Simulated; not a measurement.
# Pb11Nb4, a composed functional: a self-consistent calculation at fixed positions

Program: an electronic-structure code (development build), plane waves with its own PAW datasets. The cell is a known structure type with other elements put in, at an estimated volume. It was generated, and needn't be a real material.

## Input

Lengths are in Å, energies in eV and positions fractional. Keys for the starting density, mixing and convergence are left out.

```yaml
crystal:
  lattice:
    - [6.314169, 0.0, 0.0]
    - [-2.862791, 10.624707, 0.0]
    - [-1.137505, -0.232949, 6.151004]
  atoms:
    - { symbol: Pb, position: [0.7196, 0.3702, 0.1802] }
    - { symbol: Pb, position: [0.2804, 0.6298, 0.8198] }
    - { symbol: Pb, position: [0.0, 0.0, 0.0] }
    - { symbol: Pb, position: [0.8932, 0.1242, 0.4833] }
    - { symbol: Pb, position: [0.1068, 0.8758, 0.5167] }
    - { symbol: Nb, position: [0.85543, 0.39943, 0.69743] }
    - { symbol: Nb, position: [0.14457, 0.60057, 0.30257] }
    - { symbol: Pb, position: [0.1705, 0.3214, 0.0547] }
    - { symbol: Pb, position: [0.8295, 0.6786, 0.9453] }
    - { symbol: Pb, position: [0.5327, 0.1255, 0.8439] }
    - { symbol: Pb, position: [0.4673, 0.8745, 0.1561] }
    - { symbol: Nb, position: [0.38915, 0.13307, 0.33365] }
    - { symbol: Nb, position: [0.61085, 0.86693, 0.66635] }
    - { symbol: Pb, position: [0.3316, 0.3717, 0.5738] }
    - { symbol: Pb, position: [0.6684, 0.6283, 0.4262] }
kpoints:
  mp_grid: { grid: [3, 2, 3], shift: [0.0, 0.0, 0.0] }
magnetization:
  spin_polarized: false
scf:
  occupations: { method: fermi_dirac }
  lower_state_search: "off"
hamiltonian:
  pseudopotentials: { kind: paw }
  xc: { exchange: { pbe: 0.66, rpw86: 0.34 }, correlation: lyp }
basis:
  ecutwfc: 420
```

## Result

- Free energy: -149364.4117 eV per cell, -9957.6274 eV per atom (its zero depends on the PAW datasets)
- Energy extrapolated to zero smearing: -149364.2078 eV per cell
- Valence electrons: 206
- k-points at the start of the run: 10
- Spin: not polarised

Electrons near each atom are the smooth valence density's integral over a sphere (radii in Å: Pb 1.40, Nb 1.40). The spheres may overlap, only waves up to 11 Å⁻¹ are summed, and the values aren't ionic charges.

| Atom | Electrons |
|---|---|
| Pb 1 | 12.09 |
| Pb 2 | 12.09 |
| Pb 3 | 12.08 |
| Pb 4 | 12.05 |
| Pb 5 | 12.05 |
| Nb 6 | 11.05 |
| Nb 7 | 11.05 |
| Pb 8 | 12.09 |
| Pb 9 | 12.09 |
| Pb 10 | 12.05 |
| Pb 11 | 12.05 |
| Nb 12 | 11.11 |
| Nb 13 | 11.11 |
| Pb 14 | 12.08 |
| Pb 15 | 12.08 |

Long-wave Fourier components of the smooth valence density, as its integral over the cell times exp(-iG·r), in electrons:

| h k l | d, Å | Re | Im |
|---|---|---|---|
| 0 1 0 | 10.617 | -0.59 | 0.00 |
| 0 0 1 | 6.151 | -5.48 | 0.00 |
| 1 0 0 | 5.991 | -0.90 | 0.00 |
| 1 -1 0 | 5.926 | -4.07 | 0.00 |
| 0 1 -1 | 5.412 | 5.35 | 0.00 |
| 0 2 0 | 5.309 | -0.81 | 0.00 |
| 0 1 1 | 5.237 | -3.64 | 0.00 |
| 1 0 -1 | 4.754 | 10.1 | 0.00 |
| 1 1 0 | 4.715 | -9.23 | 0.00 |
| 1 -1 -1 | 4.662 | 4.76 | 0.00 |
| 1 -2 0 | 4.621 | 7.67 | 0.00 |
| 0 2 -1 | 4.096 | 0.75 | 0.00 |
| 1 1 -1 | 4.075 | 0.20 | 0.00 |
| 1 -1 1 | 3.959 | -17.5 | 0.00 |

This state isn't known to be the ground state.
